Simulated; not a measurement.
# Yb2Ir4, r2SCAN: a self-consistent calculation at fixed positions

Program: an electronic-structure code (development build), plane waves with its own PAW datasets. The cell is strained, with displaced atoms. It was generated, and needn't be a real material.

## Input

Lengths are in Å, energies in eV and positions fractional. Keys for the starting density, mixing and convergence are left out.

```yaml
crystal:
  lattice:
    - [0.135164, 3.605937, 3.797112]
    - [3.785442, 0.030852, 3.901423]
    - [3.720523, 3.64533, 0.095771]
  atoms:
    - { symbol: Yb, position: [0.992047, 0.011723, 0.010621] }
    - { symbol: Yb, position: [0.239726, 0.256746, 0.267944] }
    - { symbol: Ir, position: [0.616035, 0.629297, 0.618599] }
    - { symbol: Ir, position: [0.111177, 0.628696, 0.630838] }
    - { symbol: Ir, position: [0.618809, 0.633716, 0.118516] }
    - { symbol: Ir, position: [0.623458, 0.113479, 0.613869] }
kpoints:
  mp_grid: { grid: [4, 4, 4], shift: [0.0, 0.0, 0.0] }
magnetization:
  spin_polarized: false
scf:
  occupations: { method: tetrahedron }
  lower_state_search: standard
hamiltonian:
  pseudopotentials: { kind: paw }
  xc: r2scan
basis:
  ecutwfc: 500
```

## Result

- Free energy: -75410.4290 eV per cell, -12568.4048 eV per atom (its zero depends on the PAW datasets)
- Valence electrons: 116
- k-points at the start of the run: 36
- Spin: not polarised

Electrons near each atom are the smooth valence density's integral over a sphere (radii in Å: Yb 1.40, Ir 1.40). The spheres may overlap, only waves up to 11 Å⁻¹ are summed, and the values aren't ionic charges.

| Atom | Electrons |
|---|---|
| Yb 1 | 22.22 |
| Yb 2 | 22.21 |
| Ir 3 | 16.28 |
| Ir 4 | 16.37 |
| Ir 5 | 16.33 |
| Ir 6 | 16.32 |

Long-wave Fourier components of the smooth valence density, as its integral over the cell times exp(-iG·r), in electrons:

| h k l | d, Å | Re | Im |
|---|---|---|---|
| 1 1 1 | 4.367 | 4.18 | -1.89 |
| 0 1 0 | 4.316 | 1.89 | -0.95 |
| 0 0 1 | 4.224 | -1.30 | -2.72 |
| 1 0 0 | 4.162 | 2.28 | -0.39 |
| 1 1 0 | 3.797 | -1.60 | -0.93 |
| 0 1 1 | 3.681 | -2.03 | 0.17 |
| 1 0 1 | 3.610 | 0.57 | 0.58 |
| 1 2 1 | 2.717 | 30.6 | -7.23 |
| 0 1 -1 | 2.620 | 29.9 | 1.30 |
| 2 1 1 | 2.612 | 29.8 | -1.15 |
| 1 1 2 | 2.603 | 29.1 | -5.09 |
| 1 0 -1 | 2.575 | 29.2 | 2.95 |
| 1 -1 0 | 2.553 | 29.1 | 4.47 |
| 2 2 1 | 2.309 | 24.8 | -23.1 |

This state isn't known to be the ground state.
